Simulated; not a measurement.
# PtPdCl3, r2SCAN: a self-consistent calculation at fixed positions

Program: an electronic-structure code (development build), plane waves with its own PAW datasets. The cell is a known structure type with other elements put in, then strained and with its atoms displaced. It was generated, and needn't be a real material.

## Input

Lengths are in Å, energies in eV and positions fractional. Keys for the starting density, mixing and convergence are left out.

```yaml
crystal:
  lattice:
    - [4.594237, 0.009768, 0.018438]
    - [0.009768, 4.616273, 0.020218]
    - [0.018438, 0.020218, 4.603934]
  atoms:
    - { symbol: Pt, position: [0.985867, 0.969503, 0.998456] }
    - { symbol: Pd, position: [0.486445, 0.485823, 0.493958] }
    - { symbol: Cl, position: [0.017006, 0.500305, 0.508171] }
    - { symbol: Cl, position: [0.501798, 0.015818, 0.473655] }
    - { symbol: Cl, position: [0.517734, 0.484517, 0.99081] }
kpoints:
  mp_grid: { grid: [4, 4, 4], shift: [0.5, 0.0, 0.0] }
magnetization:
  spin_polarized: false
scf:
  occupations: { method: fermi_dirac, width: 0.0623 }
  lower_state_search: "off"
hamiltonian:
  pseudopotentials: { kind: paw }
  xc: r2scan
basis:
  ecutwfc: 500
```

## Result

- Free energy: -22770.6764 eV per cell, -4554.1353 eV per atom (its zero depends on the PAW datasets)
- Energy extrapolated to zero smearing: -22770.6243 eV per cell
- Valence electrons: 57
- k-points at the start of the run: 32
- Spin: not polarised

Electrons near each atom are the smooth valence density's integral over a sphere (radii in Å: Pt 1.40, Pd 1.40, Cl 1.28). The spheres may overlap, only waves up to 11 Å⁻¹ are summed, and the values aren't ionic charges.

| Atom | Electrons |
|---|---|
| Pt 1 | 16.47 |
| Pd 2 | 17.78 |
| Cl 3 | 6.39 |
| Cl 4 | 6.36 |
| Cl 5 | 6.33 |

Long-wave Fourier components of the smooth valence density, as its integral over the cell times exp(-iG·r), in electrons:

| h k l | d, Å | Re | Im |
|---|---|---|---|
| 0 1 0 | 4.616 | -5.68 | 0.41 |
| 0 0 1 | 4.604 | -5.39 | -0.70 |
| 1 0 0 | 4.594 | -5.42 | 0.10 |
| 0 1 1 | 3.274 | 19.8 | 2.86 |
| 1 0 1 | 3.265 | 19.9 | 4.08 |
| 1 1 0 | 3.263 | 19.4 | 6.19 |
| 1 -1 0 | 3.249 | 19.9 | -1.97 |
| 0 1 -1 | 3.245 | 19.9 | 3.80 |
| 1 0 -1 | 3.239 | 19.9 | 1.70 |
| 1 1 1 | 2.677 | 7.70 | 0.37 |
| 1 -1 -1 | 2.655 | 7.63 | -1.77 |
| 1 -1 1 | 2.654 | 7.57 | -1.40 |
| 1 1 -1 | 2.647 | 7.36 | -0.01 |
| 0 2 0 | 2.308 | 22.8 | 4.65 |

This state isn't known to be the ground state.
